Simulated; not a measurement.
# Nb2O4Na2, PBE with spin-orbit coupling: a self-consistent calculation at fixed positions

Program: an electronic-structure code (development build), plane waves with its own PAW datasets. The cell is strained, with displaced atoms. It was generated, and needn't be a real material.

## Input

Lengths are in Å, energies in eV and positions fractional. Keys for the starting density, mixing and convergence are left out.

```yaml
crystal:
  lattice:
    - [3.042485, 0.060537, -0.053525]
    - [-1.468816, 2.508084, 0.016129]
    - [-0.210965, -0.048395, 11.788363]
  atoms:
    - { symbol: Nb, position: [0.64144, 0.333421, 0.248269], spin: 1, spin_axis: [-0.01789, -0.0041, 0.99983] }
    - { symbol: Nb, position: [0.321772, 0.641677, 0.750924], spin: 1, spin_axis: [-0.01789, -0.0041, 0.99983] }
    - { symbol: O, position: [0.339818, 0.656984, 0.150967] }
    - { symbol: O, position: [0.674849, 0.345817, 0.641683] }
    - { symbol: O, position: [0.322516, 0.69008, 0.363998] }
    - { symbol: O, position: [0.682575, 0.327304, 0.863324] }
    - { symbol: Na, position: [0.991409, 0.991744, 0.00076] }
    - { symbol: Na, position: [0.983001, 0.025405, 0.510055] }
kpoints:
  mp_grid: { grid: [7, 7, 2], shift: [0.5, 0.5, 0.5] }
magnetization:
  noncollinear: true
  spin_orbit: true
scf:
  occupations: { method: fermi_dirac }
hamiltonian:
  pseudopotentials: { kind: paw_fr }
  xc: pbe
basis:
  ecutwfc: 420
```

## Result

- Free energy: -14356.3999 eV per cell, -1794.5500 eV per atom (its zero depends on the PAW datasets)
- Energy extrapolated to zero smearing: -14356.3966 eV per cell
- Valence electrons: 68
- k-points at the start of the run: 98
- Spin: spinor wavefunctions, with every site's spin moment under 0.01 μB

Electrons near each atom are the smooth valence density's integral over a sphere (radii in Å: Nb 1.40, O 0.95, Na 1.40). The spheres may overlap, only waves up to 11 Å⁻¹ are summed, and the values aren't ionic charges.

| Atom | Electrons |
|---|---|
| Nb 1 | 11.86 |
| Nb 2 | 11.67 |
| O 3 | 5.82 |
| O 4 | 5.74 |
| O 5 | 5.69 |
| O 6 | 5.72 |
| Na 7 | 8.47 |
| Na 8 | 8.51 |

Long-wave Fourier components of the smooth valence density, as the integral over the cell of the density times exp(-iG·r), in electrons:

| h k l | d, Å | Re | Im |
|---|---|---|---|
| 0 0 1 | 11.783 | -0.09 | 0.29 |
| 0 0 2 | 5.891 | -9.86 | -0.84 |
| 0 0 3 | 3.928 | -0.68 | 2.04 |
| 0 0 4 | 2.946 | 10.2 | 0.39 |
| 1 0 0 | 2.655 | -1.09 | 0.56 |
| 1 0 -1 | 2.609 | 1.56 | -1.68 |
| 1 0 1 | 2.571 | -1.67 | 2.08 |
| 1 -1 0 | 2.562 | -0.67 | 1.42 |
| 0 1 0 | 2.537 | -1.48 | -0.93 |
| 1 -1 -1 | 2.517 | 0.53 | -1.29 |
| 1 -1 1 | 2.490 | 0.68 | -1.28 |
| 0 1 -1 | 2.484 | -1.81 | 1.15 |
| 0 1 1 | 2.476 | 1.64 | -0.03 |
| 1 0 -2 | 2.452 | 18.6 | 2.24 |

This state isn't known to be the ground state.
